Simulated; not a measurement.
# SrAg, PBEsol: a self-consistent calculation at fixed positions

Program: an electronic-structure code (development build), plane waves with its own PAW datasets. The cell is a known structure type with other elements put in, at an estimated volume, with no exact symmetry. It was generated, and needn't be a real material.

## Input

Lengths are in Å, energies in eV and positions fractional. Keys for the starting density, mixing and convergence are left out.

```yaml
crystal:
  lattice:
    - [3.71599629, -0.02253817, -0.02242166]
    - [-0.02253817, 3.84484617, 0.06593259]
    - [-0.02242166, 0.06593259, 3.73936696]
  atoms:
    - { symbol: Sr, position: [0.993389, 0.996329, 0.017503] }
    - { symbol: Ag, position: [0.519405, 0.505336, 0.520563] }
kpoints:
  mp_grid: { grid: [5, 5, 5], shift: [0.5, 0.5, 0.5] }
magnetization:
  spin_polarized: false
scf:
  occupations: { method: fermi_dirac }
  lower_state_search: "off"
hamiltonian:
  pseudopotentials: { kind: paw }
  xc: pbesol
basis:
  ecutwfc: 420
```

## Result

- Free energy: -11014.9306 eV per cell, -5507.4653 eV per atom (its zero depends on the PAW datasets)
- Energy extrapolated to zero smearing: -11014.9188 eV per cell
- Valence electrons: 29
- k-points at the start of the run: 63
- Spin: not polarised

Electrons near each atom are the smooth valence density's integral over a sphere (radii in Å: Sr 1.40, Ag 1.40). The spheres may overlap, only waves up to 11 Å⁻¹ are summed, and the values aren't ionic charges.

| Atom | Electrons |
|---|---|
| Sr 1 | 8.08 |
| Ag 2 | 18.05 |

Long-wave Fourier components of the smooth valence density, as its integral over the cell times exp(-iG·r), in electrons:

| h k l | d, Å | Re | Im |
|---|---|---|---|
| 0 1 0 | 3.843 | -8.78 | 0.63 |
| 0 0 1 | 3.737 | -8.63 | 1.23 |
| 1 0 0 | 3.716 | -8.59 | 2.00 |
| 0 1 1 | 2.727 | 15.6 | -2.25 |
| 1 -1 0 | 2.687 | 15.5 | -0.95 |
| 1 1 0 | 2.656 | 15.2 | -1.52 |
| 1 0 -1 | 2.651 | 15.3 | 0.67 |
| 0 1 -1 | 2.634 | 15.1 | 1.59 |
| 1 0 1 | 2.620 | 14.8 | -3.07 |
| 1 -1 -1 | 2.216 | -6.48 | 0.00 |
| 1 1 1 | 2.181 | -6.01 | 2.47 |
| 1 1 -1 | 2.149 | -6.34 | 0.72 |
| 1 -1 1 | 2.149 | -6.10 | 1.71 |
| 0 2 0 | 1.921 | 9.91 | -0.44 |

This state isn't known to be the ground state.
